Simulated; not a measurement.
# Tl6Lu2, r2SCAN: a self-consistent calculation at fixed positions

Program: an electronic-structure code (development build), plane waves with its own PAW datasets. The cell is strained, with displaced atoms. It was generated, and needn't be a real material.

## Input

Lengths are in Å, energies in eV and positions fractional. Keys for the starting density, mixing and convergence are left out.

```yaml
crystal:
  lattice:
    - [9.536035, 0.00301, 0.041055]
    - [0.001505, 4.765591, -0.008936]
    - [0.020527, -0.008936, 4.725639]
  atoms:
    - { symbol: Tl, position: [0.004892, 0.493693, 0.528228] }
    - { symbol: Tl, position: [0.498563, 0.496587, 0.485525] }
    - { symbol: Tl, position: [0.248969, 0.995575, 0.460592] }
    - { symbol: Tl, position: [0.754322, 0.037725, 0.477342] }
    - { symbol: Tl, position: [0.234168, 0.508301, 0.018962] }
    - { symbol: Tl, position: [0.765922, 0.520042, 0.034075] }
    - { symbol: Lu, position: [0.001566, 0.012151, 0.003758] }
    - { symbol: Lu, position: [0.486324, 0.999758, 0.99065] }
kpoints:
  mp_grid: { grid: [2, 4, 4], shift: [0.5, 0.5, 0.0] }
magnetization:
  spin_polarized: false
scf:
  occupations: { method: fermi_dirac, width: 0.0112 }
  lower_state_search: "off"
hamiltonian:
  pseudopotentials: { kind: paw }
  xc: r2scan
basis:
  ecutwfc: 500
```

## Result

- Free energy: -98239.9315 eV per cell, -12279.9914 eV per atom (its zero depends on the PAW datasets)
- Energy extrapolated to zero smearing: -98239.9315 eV per cell
- Valence electrons: 128
- k-points at the start of the run: 16
- Spin: not polarised

Electrons near each atom are the smooth valence density's integral over a sphere (radii in Å: Tl 1.40, Lu 1.40). The spheres may overlap, only waves up to 11 Å⁻¹ are summed, and the values aren't ionic charges.

| Atom | Electrons |
|---|---|
| Tl 1 | 11.35 |
| Tl 2 | 11.32 |
| Tl 3 | 11.36 |
| Tl 4 | 11.33 |
| Tl 5 | 11.36 |
| Tl 6 | 11.33 |
| Lu 7 | 22.74 |
| Lu 8 | 22.68 |

Long-wave Fourier components of the smooth valence density, as its integral over the cell times exp(-iG·r), in electrons:

| h k l | d, Å | Re | Im |
|---|---|---|---|
| 1 0 0 | 9.536 | 2.90 | -2.76 |
| 2 0 0 | 4.768 | 22.2 | 3.17 |
| 0 1 0 | 4.766 | 21.9 | -2.45 |
| 0 0 1 | 4.726 | 22.3 | -5.47 |
| 1 1 0 | 4.264 | 0.25 | -3.40 |
| 1 -1 0 | 4.262 | -3.19 | -0.12 |
| 1 0 1 | 4.249 | 1.80 | -1.43 |
| 1 0 -1 | 4.220 | 1.71 | -2.36 |
| 2 1 0 | 3.372 | 20.2 | 1.84 |
| 2 0 1 | 3.371 | 20.9 | 9.54 |
| 2 -1 0 | 3.369 | 20.4 | 5.00 |
| 0 1 -1 | 3.362 | 21.2 | 2.52 |
| 0 1 1 | 3.349 | 21.3 | 1.58 |
| 2 0 -1 | 3.342 | 20.6 | -4.00 |

This state isn't known to be the ground state.
